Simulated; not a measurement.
# Ni2F4, PBE0: a self-consistent calculation at fixed positions

Program: an electronic-structure code (development build), plane waves with its own PAW datasets. The cell is a known structure type with other elements put in, at an estimated volume. It was generated, and needn't be a real material.

## Input

Lengths are in Å, energies in eV and positions fractional. Keys for the starting density, mixing and convergence are left out.

```yaml
crystal:
  lattice:
    - [4.74216474, 0.0, 0.0]
    - [0.0, 4.74216474, 0.0]
    - [0.0, 0.0, 3.22076835]
  atoms:
    - { symbol: Ni, position: [0.0, 0.0, 0.0], spin: 2.0 }
    - { symbol: Ni, position: [0.5, 0.5, 0.5], spin: -2.0 }
    - { symbol: F, position: [0.305, 0.305, 0.0] }
    - { symbol: F, position: [0.195, 0.805, 0.5] }
    - { symbol: F, position: [0.695, 0.695, 0.0] }
    - { symbol: F, position: [0.805, 0.195, 0.5] }
kpoints:
  mp_grid: { grid: [4, 4, 6], shift: [0, 0, 0] }
magnetization:
  spin_polarized: true
scf:
  occupations: { method: fermi_dirac }
hamiltonian:
  pseudopotentials: { kind: paw }
  xc: pbe0
basis:
  ecutwfc: 420
```

## Result

- Free energy: -14911.8135 eV per cell, -2485.3022 eV per atom (its zero depends on the PAW datasets)
- Energy extrapolated to zero smearing: -14911.8135 eV per cell
- Valence electrons: 64
- k-points at the start of the run: 28
- Spin: collinear
- Total spin moment of the cell: about 0.0 μB

Electrons near each atom are the smooth valence density's integral over a sphere (radii in Å: Ni 1.38, F 0.96). The spheres may overlap, only waves up to 11 Å⁻¹ are summed, and the values aren't ionic charges. The spin moments are the program's own, from other spheres that don't overlap.

| Atom | Electrons | Spin moment, μB |
|---|---|---|
| Ni 1 | 17.28 | 1.78 |
| Ni 2 | 17.28 | -1.78 |
| F 3 | 6.76 | -0.03 |
| F 4 | 6.76 | 0.03 |
| F 5 | 6.76 | -0.03 |
| F 6 | 6.76 | 0.03 |

Long-wave Fourier components of the smooth valence density, as its integral over the cell times exp(-iG·r), in electrons:

| h k l | d, Å | Re | Im |
|---|---|---|---|
| 1 1 0 | 3.353 | 30.6 | 0.00 |
| 1 -1 0 | 3.353 | 30.6 | 0.00 |
| 0 1 1 | 2.664 | 18.3 | 0.00 |
| 0 1 -1 | 2.664 | 18.3 | 0.00 |
| 1 0 1 | 2.664 | 18.3 | 0.00 |
| 1 0 -1 | 2.664 | 18.3 | 0.00 |
| 0 2 0 | 2.371 | 9.23 | 0.00 |
| 2 0 0 | 2.371 | 9.23 | 0.00 |
| 1 1 1 | 2.323 | -16.4 | 0.00 |
| 1 1 -1 | 2.323 | -16.4 | 0.00 |
| 1 -1 1 | 2.323 | 16.4 | 0.00 |
| 1 -1 -1 | 2.323 | 16.4 | 0.00 |
| 1 2 0 | 2.121 | 10.2 | 0.00 |
| 1 -2 0 | 2.121 | -10.2 | 0.00 |

This state isn't known to be the ground state.
